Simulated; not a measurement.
# RhB2, LDA with spin-orbit coupling: a self-consistent calculation at fixed positions

Program: an electronic-structure code (development build), plane waves with its own PAW datasets. The cell is a known structure type with other elements put in, at an estimated volume. It was generated, and needn't be a real material.

## Input

Lengths are in Å, energies in eV and positions fractional. Keys for the starting density, mixing and convergence are left out.

```yaml
crystal:
  lattice:
    - [1.454579, 2.519405, 0.0]
    - [-1.454579, 2.519405, 0.0]
    - [0.0, 0.0, 3.250869]
  atoms:
    - { symbol: Rh, position: [0.0, 0.0, 0.0] }
    - { symbol: B, position: [0.3333, 0.3334, 0.5] }
    - { symbol: B, position: [0.6666, 0.6667, 0.5] }
kpoints:
  mp_grid: { grid: [7, 7, 6], shift: [0.0, 0.0, 0.5] }
magnetization:
  noncollinear: true
  spin_orbit: true
scf:
  occupations: { method: fermi_dirac }
hamiltonian:
  pseudopotentials: { kind: paw_fr }
  xc: lda
basis:
  ecutwfc: 420
```

## Result

- Free energy: -6579.3656 eV per cell, -2193.1219 eV per atom (its zero depends on the PAW datasets)
- Energy extrapolated to zero smearing: -6579.3403 eV per cell
- Valence electrons: 23
- k-points at the start of the run: 48
- Spin: spinor wavefunctions, with every site's spin moment under 0.01 μB

Electrons near each atom are the smooth valence density's integral over a sphere (radii in Å: Rh 1.40, B 1.15). The spheres may overlap, only waves up to 11 Å⁻¹ are summed, and the values aren't ionic charges.

| Atom | Electrons |
|---|---|
| Rh 1 | 16.78 |
| B 2 | 3.62 |
| B 3 | 3.62 |

Long-wave Fourier components of the smooth valence density, as its integral over the cell times exp(-iG·r), in electrons:

| h k l | d, Å | Re | Im |
|---|---|---|---|
| 0 0 1 | 3.251 | 8.24 | 0.00 |
| 1 1 0 | 2.519 | 8.01 | 0.00 |
| 0 1 0 | 2.519 | 8.01 | 0.00 |
| 1 0 0 | 2.519 | 8.01 | 0.00 |
| 1 1 1 | 1.991 | 7.16 | 0.00 |
| 1 1 -1 | 1.991 | 7.16 | 0.00 |
| 0 1 1 | 1.991 | 7.16 | 0.00 |
| 0 1 -1 | 1.991 | 7.16 | 0.00 |
| 1 0 1 | 1.991 | 7.16 | 0.00 |
| 1 0 -1 | 1.991 | 7.16 | 0.00 |
| 0 0 2 | 1.625 | 5.13 | 0.00 |
| 1 2 0 | 1.455 | 3.49 | 0.00 |
| 2 1 0 | 1.455 | 3.49 | 0.00 |
| 1 -1 0 | 1.455 | 3.49 | 0.00 |

This state isn't known to be the ground state.
